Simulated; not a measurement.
# ErFCl, PBE: a self-consistent calculation at fixed positions

Program: an electronic-structure code (development build), plane waves with its own PAW datasets. The system is an isolated atom, molecule or cluster in a periodic box.

## Input

Lengths are in Å, energies in eV and positions fractional. Keys for the starting density, mixing and convergence are left out.

```yaml
crystal:
  lattice:
    - [15.61452, 0.0, 0.0]
    - [0.0, 13.087465, 0.0]
    - [0.0, 0.0, 12.903433]
  atoms:
    - { symbol: Er, position: [0.490269329, 0.445876478, 0.496844819], spin: 3 }
    - { symbol: F, position: [0.373715805, 0.549307145, 0.54776432] }
    - { symbol: Cl, position: [0.626284195, 0.554123522, 0.45223568] }
kpoints:
  mp_grid: { grid: [1, 1, 1], shift: [0.0, 0.0, 0.0] }
magnetization:
  spin_polarized: true
scf:
  occupations: { method: fermi_dirac }
hamiltonian:
  pseudopotentials: { kind: paw }
  xc: pbe
basis:
  ecutwfc: 420
```

## Result

- Free energy: -13977.3016 eV per cell, -4659.1005 eV per atom (its zero depends on the PAW datasets)
- Energy extrapolated to zero smearing: -13977.1887 eV per cell
- Valence electrons: 36
- k-points at the start of the run: 1
- Spin: collinear
- Total spin moment of the cell: about 2.5 μB

Electrons near each atom are the smooth valence density's integral over a sphere (radii in Å: Er 1.40, F 0.96, Cl 1.28). The spheres may overlap, only waves up to 11 Å⁻¹ are summed, and the values aren't ionic charges. The spin moments are the program's own, from other spheres that don't overlap.

| Atom | Electrons | Spin moment, μB |
|---|---|---|
| Er 1 | 19.85 | 2.23 |
| F 2 | 6.61 | 0.00 |
| Cl 3 | 6.17 | 0.00 |

Long-wave Fourier components of the smooth valence density, as its integral over the cell times exp(-iG·r), in electrons:

| h k l | d, Å | Re | Im |
|---|---|---|---|
| 1 0 0 | 15.614 | -30.9 | -1.39 |
| 0 1 0 | 13.088 | -33.2 | -2.16 |
| 0 0 1 | 12.903 | -34.4 | -0.33 |
| 1 1 0 | 10.030 | 28.1 | 4.91 |
| 1 -1 0 | 10.030 | 28.9 | -2.04 |
| 1 0 1 | 9.947 | 32.7 | 1.81 |
| 1 0 -1 | 9.947 | 26.7 | 1.14 |
| 0 1 1 | 9.188 | 31.6 | 2.60 |
| 0 1 -1 | 9.188 | 31.9 | 2.12 |
| 1 1 1 | 7.919 | -29.6 | -4.42 |
| 1 1 -1 | 7.919 | -24.4 | -5.73 |
| 1 -1 1 | 7.919 | -30.7 | 0.89 |
| 1 -1 -1 | 7.919 | -24.9 | 3.25 |
| 2 0 0 | 7.807 | 19.3 | 2.87 |

This state isn't known to be the ground state.
